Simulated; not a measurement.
# Cl8F2, a composed functional: a self-consistent calculation at fixed positions

Program: an electronic-structure code (development build), plane waves with its own PAW datasets. The cell is a known structure type with other elements put in, at an estimated volume. It was generated, and needn't be a real material.

## Input

Lengths are in Å, energies in eV and positions fractional. Keys for the starting density, mixing and convergence are left out.

```yaml
crystal:
  lattice:
    - [-4.071461, 4.071461, 3.671421]
    - [4.071461, -4.071461, 3.671421]
    - [4.071461, 4.071461, -3.671421]
  atoms:
    - { symbol: Cl, position: [0.361, 0.804, 0.557] }
    - { symbol: Cl, position: [0.804, 0.747, 0.443] }
    - { symbol: Cl, position: [0.747, 0.804, 0.943] }
    - { symbol: Cl, position: [0.804, 0.361, 0.057] }
    - { symbol: Cl, position: [0.639, 0.196, 0.443] }
    - { symbol: Cl, position: [0.196, 0.639, 0.943] }
    - { symbol: Cl, position: [0.253, 0.196, 0.057] }
    - { symbol: Cl, position: [0.196, 0.253, 0.557] }
    - { symbol: F, position: [0.125, 0.875, 0.25] }
    - { symbol: F, position: [0.875, 0.125, 0.75] }
kpoints:
  mp_grid: { grid: [2, 2, 2], shift: [0, 0, 0] }
magnetization:
  spin_polarized: false
scf:
  occupations: { method: gaussian, width: 0.0323 }
hamiltonian:
  pseudopotentials: { kind: paw }
  xc:
    exchange: hjs_pbesol
    correlation: pbesol
    exx: { coeff: 0.304, omega: 0.254 }
basis:
  ecutwfc: 420
```

## Result

The hybrid ran on the mesh above. Its free energy and density were then corrected to a 4×4×3 mesh, by adding the change that a PBEsol run showed between the two meshes.

- Free energy: -10131.8443 eV per cell, -1013.1844 eV per atom (its zero depends on the PAW datasets)
- Valence electrons: 70
- k-points at the start of the run: 4
- Spin: not polarised

Electrons near each atom are the smooth valence density's integral over a sphere (radii in Å: Cl 1.28, F 0.96). The spheres may overlap, only waves up to 11 Å⁻¹ are summed, and the values aren't ionic charges.

| Atom | Electrons |
|---|---|
| Cl 1 | 5.76 |
| Cl 2 | 5.76 |
| Cl 3 | 5.76 |
| Cl 4 | 5.76 |
| Cl 5 | 5.76 |
| Cl 6 | 5.76 |
| Cl 7 | 5.76 |
| Cl 8 | 5.76 |
| F 9 | 6.48 |
| F 10 | 6.48 |

Long-wave Fourier components of the smooth valence density, as its integral over the cell times exp(-iG·r), in electrons:

| h k l | d, Å | Re | Im |
|---|---|---|---|
| 1 0 -1 | 5.453 | 9.25 | 0.00 |
| 0 1 0 | 5.453 | 9.25 | 0.00 |
| 0 1 -1 | 5.453 | -9.25 | 0.00 |
| 1 0 0 | 5.453 | 9.25 | 0.00 |
| 1 -1 1 | 4.072 | -16.4 | 0.00 |
| 1 -1 -1 | 4.072 | 16.4 | 0.00 |
| 1 0 -2 | 3.262 | 0.56 | 0.00 |
| 1 -2 0 | 3.262 | 0.56 | 0.00 |
| 2 -1 -1 | 3.262 | -0.56 | 0.00 |
| 0 1 1 | 3.262 | -0.56 | 0.00 |
| 0 1 -2 | 3.262 | 0.56 | 0.00 |
| 1 -2 1 | 3.262 | 0.56 | 0.00 |
| 2 -1 0 | 3.262 | 0.56 | 0.00 |
| 1 0 1 | 3.262 | 0.56 | 0.00 |

This state isn't known to be the ground state.
